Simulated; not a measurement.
# Ba2I2F2, a composed functional: a self-consistent calculation at fixed positions

Program: an electronic-structure code (development build), plane waves with its own PAW datasets. The cell matches entry 9011175 of the Crystallography Open Database, at 0.989 times its volume per atom.

## Input

Lengths are in Å, energies in eV and positions fractional. Keys for the starting density, mixing and convergence are left out.

```yaml
crystal:
  lattice:
    - [4.636751, 0.0, 0.0]
    - [0.0, 4.636751, 0.0]
    - [0.0, 0.0, 7.932491]
  atoms:
    - { symbol: Ba, position: [0.25, 0.25, 0.1704] }
    - { symbol: Ba, position: [0.75, 0.75, 0.8296] }
    - { symbol: I, position: [0.25, 0.25, 0.6522] }
    - { symbol: I, position: [0.75, 0.75, 0.3478] }
    - { symbol: F, position: [0.75, 0.25, 0.0] }
    - { symbol: F, position: [0.25, 0.75, 0.0] }
kpoints:
  mp_grid: { grid: [3, 3, 1], shift: [0, 0, 0] }
magnetization:
  spin_polarized: false
scf:
  occupations: { method: fermi_dirac }
hamiltonian:
  pseudopotentials: { kind: paw }
  xc: { exchange: pbe, correlation: pbe, exx: { coeff: 0.16 } }
basis:
  ecutwfc: 420
```

## Result

The hybrid ran on the mesh above. Its free energy and density were then corrected to a 4×4×3 mesh, by adding the change that a PBE run showed between the two meshes.

- Free energy: -28563.3672 eV per cell, -4760.5612 eV per atom (its zero depends on the PAW datasets)
- Valence electrons: 68
- k-points at the start of the run: 3
- Spin: not polarised

Electrons near each atom are the smooth valence density's integral over a sphere (radii in Å: Ba 1.40, I 1.40, F 0.96). The spheres may overlap, only waves up to 11 Å⁻¹ are summed, and the values aren't ionic charges.

| Atom | Electrons |
|---|---|
| Ba 1 | 7.33 |
| Ba 2 | 7.33 |
| I 3 | 15.18 |
| I 4 | 15.18 |
| F 5 | 6.73 |
| F 6 | 6.73 |

Long-wave Fourier components of the smooth valence density, as its integral over the cell times exp(-iG·r), in electrons:

| h k l | d, Å | Re | Im |
|---|---|---|---|
| 0 0 1 | 7.933 | 3.48 | 0.00 |
| 0 1 1 | 4.003 | 11.4 | 0.00 |
| 0 1 -1 | 4.003 | -11.4 | 0.00 |
| 1 0 1 | 4.003 | 11.4 | 0.00 |
| 1 0 -1 | 4.003 | -11.4 | 0.00 |
| 0 0 2 | 3.966 | -1.50 | 0.00 |
| 1 1 0 | 3.279 | -18.1 | 0.00 |
| 1 -1 0 | 3.279 | 18.1 | 0.00 |
| 1 1 1 | 3.030 | 19.6 | 0.00 |
| 1 1 -1 | 3.030 | 19.6 | 0.00 |
| 1 -1 1 | 3.030 | -19.6 | 0.00 |
| 1 -1 -1 | 3.030 | -19.6 | 0.00 |
| 0 1 2 | 3.014 | -25.0 | 0.00 |
| 0 1 -2 | 3.014 | 25.0 | 0.00 |

This state isn't known to be the ground state.
